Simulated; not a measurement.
# Rh2LaGe2, PBE: a self-consistent calculation at fixed positions

Program: an electronic-structure code (development build), plane waves with its own PAW datasets. The cell is a known structure type with other elements put in, at an estimated volume. It was generated, and needn't be a real material.

## Input

Lengths are in Å, energies in eV and positions fractional. Keys for the starting density, mixing and convergence are left out.

```yaml
crystal:
  lattice:
    - [0.0, 4.212202, 0.0]
    - [4.212202, 0.0, 0.0]
    - [2.106101, 2.106101, -5.261423]
  atoms:
    - { symbol: Rh, position: [0.75, 0.25, 0.5] }
    - { symbol: Rh, position: [0.25, 0.75, 0.5] }
    - { symbol: La, position: [0.0, 0.0, 0.0] }
    - { symbol: Ge, position: [0.375, 0.375, 0.25] }
    - { symbol: Ge, position: [0.625, 0.625, 0.75] }
kpoints:
  mp_grid: { grid: [5, 5, 4], shift: [0.0, 0.0, 0.0] }
magnetization:
  spin_polarized: false
scf:
  occupations: { method: fermi_dirac }
  lower_state_search: "off"
hamiltonian:
  pseudopotentials: { kind: paw }
  xc: pbe
basis:
  ecutwfc: 420
```

## Result

- Free energy: -27650.3564 eV per cell, -5530.0713 eV per atom (its zero depends on the PAW datasets)
- Energy extrapolated to zero smearing: -27650.3054 eV per cell
- Valence electrons: 73
- k-points at the start of the run: 33
- Spin: not polarised

Electrons near each atom are the smooth valence density's integral over a sphere (radii in Å: Rh 1.40, La 1.40, Ge 1.40). The spheres may overlap, only waves up to 11 Å⁻¹ are summed, and the values aren't ionic charges.

| Atom | Electrons |
|---|---|
| Rh 1 | 16.42 |
| Rh 2 | 16.42 |
| La 3 | 8.20 |
| Ge 4 | 13.31 |
| Ge 5 | 13.31 |

Long-wave Fourier components of the smooth valence density, as its integral over the cell times exp(-iG·r), in electrons:

| h k l | d, Å | Re | Im |
|---|---|---|---|
| 0 0 1 | 5.261 | -21.4 | 0.00 |
| 0 1 0 | 3.910 | -9.77 | 0.00 |
| 0 1 1 | 3.910 | -9.77 | 0.00 |
| 1 0 0 | 3.910 | -9.77 | 0.00 |
| 1 0 1 | 3.910 | -9.77 | 0.00 |
| 1 1 1 | 2.978 | 1.81 | 0.00 |
| 1 -1 0 | 2.978 | 1.81 | 0.00 |
| 0 1 2 | 2.695 | 16.0 | 0.00 |
| 0 1 -1 | 2.695 | 16.0 | 0.00 |
| 1 0 2 | 2.695 | 16.0 | 0.00 |
| 1 0 -1 | 2.695 | 16.0 | 0.00 |
| 0 0 2 | 2.631 | 3.97 | 0.00 |
| 1 1 0 | 2.592 | 21.6 | 0.00 |
| 1 1 2 | 2.592 | 21.6 | 0.00 |

This state isn't known to be the ground state.
